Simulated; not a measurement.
# GaPt, a composed functional: a self-consistent calculation at fixed positions

Program: an electronic-structure code (development build), plane waves with its own PAW datasets. The cell is a known structure type with other elements put in, at an estimated volume. It was generated, and needn't be a real material.

## Input

Lengths are in Å, energies in eV and positions fractional. Keys for the starting density, mixing and convergence are left out.

```yaml
crystal:
  lattice:
    - [3.027702, 0.0, 0.0]
    - [0.0, 3.027702, 0.0]
    - [0.0, 0.0, 3.027702]
  atoms:
    - { symbol: Ga, position: [0.5, 0.5, 0.5] }
    - { symbol: Pt, position: [0.0, 0.0, 0.0] }
kpoints:
  mp_grid: { grid: [6, 6, 6], shift: [0.5, 0.5, 0.5] }
magnetization:
  spin_polarized: false
scf:
  occupations: { method: fermi_dirac }
  lower_state_search: "off"
hamiltonian:
  pseudopotentials: { kind: paw }
  xc: { exchange: { rpw86: 0.82, rpbe: 0.18 }, correlation: vwn5 }
basis:
  ecutwfc: 420
```

## Result

- Free energy: -16525.3885 eV per cell, -8262.6942 eV per atom (its zero depends on the PAW datasets)
- Energy extrapolated to zero smearing: -16525.3766 eV per cell
- Valence electrons: 31
- k-points at the start of the run: 10
- Spin: not polarised

Electrons near each atom are the smooth valence density's integral over a sphere (radii in Å: Ga 1.40, Pt 1.40). The spheres may overlap, only waves up to 11 Å⁻¹ are summed, and the values aren't ionic charges.

| Atom | Electrons |
|---|---|
| Ga 1 | 12.44 |
| Pt 2 | 17.37 |

Long-wave Fourier components of the smooth valence density, as the integral over the cell of the density times exp(-iG·r), in electrons:

| h k l | d, Å | Re | Im |
|---|---|---|---|
| 0 0 1 | 3.028 | 1.88 | 0.00 |
| 0 1 0 | 3.028 | 1.88 | 0.00 |
| 1 0 0 | 3.028 | 1.88 | 0.00 |
| 0 1 1 | 2.141 | 14.5 | 0.00 |
| 0 1 -1 | 2.141 | 14.5 | 0.00 |
| 1 0 1 | 2.141 | 14.5 | 0.00 |
| 1 0 -1 | 2.141 | 14.5 | 0.00 |
| 1 1 0 | 2.141 | 14.5 | 0.00 |
| 1 -1 0 | 2.141 | 14.5 | 0.00 |
| 1 1 1 | 1.748 | -1.33 | 0.00 |
| 1 1 -1 | 1.748 | -1.33 | 0.00 |
| 1 -1 1 | 1.748 | -1.33 | 0.00 |
| 1 -1 -1 | 1.748 | -1.33 | 0.00 |
| 0 0 2 | 1.514 | 8.85 | 0.00 |

This state isn't known to be the ground state.
